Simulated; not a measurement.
# Zn8Tl8, PBE: a self-consistent calculation at fixed positions

Program: an electronic-structure code (development build), plane waves with its own PAW datasets. The cell is a known structure type with other elements put in, at an estimated volume. It was generated, and needn't be a real material.

## Input

Lengths are in Å, energies in eV and positions fractional. Keys for the starting density, mixing and convergence are left out.

```yaml
crystal:
  lattice:
    - [6.293627, 0.0, 0.0]
    - [0.0, 7.835151, 0.0]
    - [0.0, 0.0, 8.213699]
  atoms:
    - { symbol: Zn, position: [0.4539, 0.1115, 0.8673] }
    - { symbol: Zn, position: [0.0461, 0.8885, 0.3673] }
    - { symbol: Zn, position: [0.9539, 0.3885, 0.1327] }
    - { symbol: Zn, position: [0.5461, 0.6115, 0.6327] }
    - { symbol: Zn, position: [0.5461, 0.8885, 0.1327] }
    - { symbol: Zn, position: [0.9539, 0.1115, 0.6327] }
    - { symbol: Zn, position: [0.0461, 0.6115, 0.8673] }
    - { symbol: Zn, position: [0.4539, 0.3885, 0.3673] }
    - { symbol: Tl, position: [0.142, 0.0841, 0.1083] }
    - { symbol: Tl, position: [0.358, 0.9159, 0.6083] }
    - { symbol: Tl, position: [0.642, 0.4159, 0.8917] }
    - { symbol: Tl, position: [0.858, 0.5841, 0.3917] }
    - { symbol: Tl, position: [0.858, 0.9159, 0.8917] }
    - { symbol: Tl, position: [0.642, 0.0841, 0.3917] }
    - { symbol: Tl, position: [0.358, 0.5841, 0.1083] }
    - { symbol: Tl, position: [0.142, 0.4159, 0.6083] }
kpoints:
  mp_grid: { grid: [3, 3, 3], shift: [0.5, 0.0, 0.5] }
magnetization:
  spin_polarized: false
scf:
  occupations: { method: fermi_dirac }
  lower_state_search: "off"
hamiltonian:
  pseudopotentials: { kind: paw }
  xc: pbe
basis:
  ecutwfc: 420
```

## Result

- Free energy: -118099.6456 eV per cell, -7381.2278 eV per atom (its zero depends on the PAW datasets)
- Energy extrapolated to zero smearing: -118099.5180 eV per cell
- Valence electrons: 200
- k-points at the start of the run: 8
- Spin: not polarised

Electrons near each atom are the smooth valence density's integral over a sphere (radii in Å: Zn 1.40, Tl 1.40). The spheres may overlap, only waves up to 11 Å⁻¹ are summed, and the values aren't ionic charges.

| Atom | Electrons |
|---|---|
| Zn 1 | 11.13 |
| Zn 2 | 11.13 |
| Zn 3 | 11.13 |
| Zn 4 | 11.13 |
| Zn 5 | 11.13 |
| Zn 6 | 11.13 |
| Zn 7 | 11.13 |
| Zn 8 | 11.13 |
| Tl 9 | 11.35 |
| Tl 10 | 11.35 |
| Tl 11 | 11.35 |
| Tl 12 | 11.35 |
| Tl 13 | 11.35 |
| Tl 14 | 11.35 |
| Tl 15 | 11.35 |
| Tl 16 | 11.35 |

Long-wave Fourier components of the smooth valence density, as its integral over the cell times exp(-iG·r), in electrons:

| h k l | d, Å | Re | Im |
|---|---|---|---|
| 1 1 1 | 4.212 | -7.73 | 0.00 |
| 1 1 -1 | 4.212 | -7.73 | 0.00 |
| 1 -1 1 | 4.212 | -7.73 | 0.00 |
| 1 -1 -1 | 4.212 | -7.73 | 0.00 |
| 0 0 2 | 4.107 | 7.53 | 0.00 |
| 0 2 0 | 3.918 | 47.1 | 0.00 |
| 0 2 1 | 3.536 | 18.0 | 0.00 |
| 0 2 -1 | 3.536 | -18.0 | 0.00 |
| 1 0 2 | 3.439 | -27.4 | 0.00 |
| 1 0 -2 | 3.439 | 27.4 | 0.00 |
| 1 1 2 | 3.149 | -60.4 | 0.00 |
| 1 1 -2 | 3.149 | 60.4 | 0.00 |
| 1 -1 2 | 3.149 | 60.4 | 0.00 |
| 1 -1 -2 | 3.149 | -60.4 | 0.00 |

This state isn't known to be the ground state.
